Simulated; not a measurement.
# Tb2YCl6Li, PBE: a self-consistent calculation at fixed positions

Program: an electronic-structure code (development build), plane waves with its own PAW datasets. The cell is a known structure type with other elements put in, at an estimated volume. It was generated, and needn't be a real material.

## Input

Lengths are in Å, energies in eV and positions fractional. Keys for the starting density, mixing and convergence are left out.

```yaml
crystal:
  lattice:
    - [0.0, 5.06594031, 5.06594031]
    - [5.06594031, 0.0, 5.06594031]
    - [5.06594031, 5.06594031, 0.0]
  atoms:
    - { symbol: Tb, position: [0.25, 0.25, 0.25] }
    - { symbol: Tb, position: [0.75, 0.75, 0.75] }
    - { symbol: "Y", position: [0.0, 0.0, 0.0] }
    - { symbol: Cl, position: [0.7561, 0.2439, 0.2439] }
    - { symbol: Cl, position: [0.2439, 0.7561, 0.2439] }
    - { symbol: Cl, position: [0.2439, 0.7561, 0.7561] }
    - { symbol: Cl, position: [0.7561, 0.2439, 0.7561] }
    - { symbol: Cl, position: [0.2439, 0.2439, 0.7561] }
    - { symbol: Cl, position: [0.7561, 0.7561, 0.2439] }
    - { symbol: Li, position: [0.5, 0.5, 0.5] }
kpoints:
  mp_grid: { grid: [3, 3, 3], shift: [0.0, 0.0, 0.0] }
magnetization:
  spin_polarized: true
scf:
  occupations: { method: fermi_dirac, width: 0.0301 }
hamiltonian:
  pseudopotentials: { kind: paw }
  xc: pbe
basis:
  ecutwfc: 420
```

## Result

- Free energy: -30431.7652 eV per cell, -3043.1765 eV per atom (its zero depends on the PAW datasets)
- Energy extrapolated to zero smearing: -30431.7415 eV per cell
- Valence electrons: 94
- k-points at the start of the run: 14 (the crystal's symmetry wasn't imposed)
- Spin: collinear
- Total spin moment of the cell: about 11.6 μB

Electrons near each atom are the smooth valence density's integral over a sphere (radii in Å: Tb 1.40, Y 1.40, Cl 1.28, Li 1.40). The spheres may overlap, only waves up to 11 Å⁻¹ are summed, and the values aren't ionic charges. The spin moments are the program's own, from other spheres that don't overlap.

| Atom | Electrons | Spin moment, μB |
|---|---|---|
| Tb 1 | 16.70 | 5.46 |
| Tb 2 | 16.70 | 5.46 |
| Y 3 | 9.27 | 0.05 |
| Cl 4 | 6.27 | 0.00 |
| Cl 5 | 6.27 | 0.00 |
| Cl 6 | 6.27 | 0.00 |
| Cl 7 | 6.27 | 0.00 |
| Cl 8 | 6.27 | 0.00 |
| Cl 9 | 6.27 | 0.00 |
| Li 10 | 2.56 | 0.00 |

Long-wave Fourier components of the smooth valence density, as its integral over the cell times exp(-iG·r), in electrons:

| h k l | d, Å | Re | Im |
|---|---|---|---|
| 0 0 1 | 5.850 | 7.57 | 0.00 |
| 0 1 0 | 5.850 | 7.58 | 0.00 |
| 1 0 0 | 5.850 | 7.58 | 0.00 |
| 1 1 1 | 5.850 | 7.58 | 0.00 |
| 0 1 1 | 5.066 | -9.20 | 0.00 |
| 1 0 1 | 5.066 | -9.20 | 0.00 |
| 1 1 0 | 5.066 | -9.20 | 0.00 |
| 0 1 -1 | 3.582 | 25.8 | 0.00 |
| 1 0 -1 | 3.582 | 25.8 | 0.00 |
| 1 1 2 | 3.582 | 25.8 | 0.00 |
| 1 2 1 | 3.582 | 25.7 | 0.00 |
| 1 -1 0 | 3.582 | 25.7 | 0.00 |
| 2 1 1 | 3.582 | 25.7 | 0.00 |
| 0 1 2 | 3.055 | 3.30 | 0.00 |

This state isn't known to be the ground state. An open f shell has many self-consistent states, and a run often ends in a higher one.
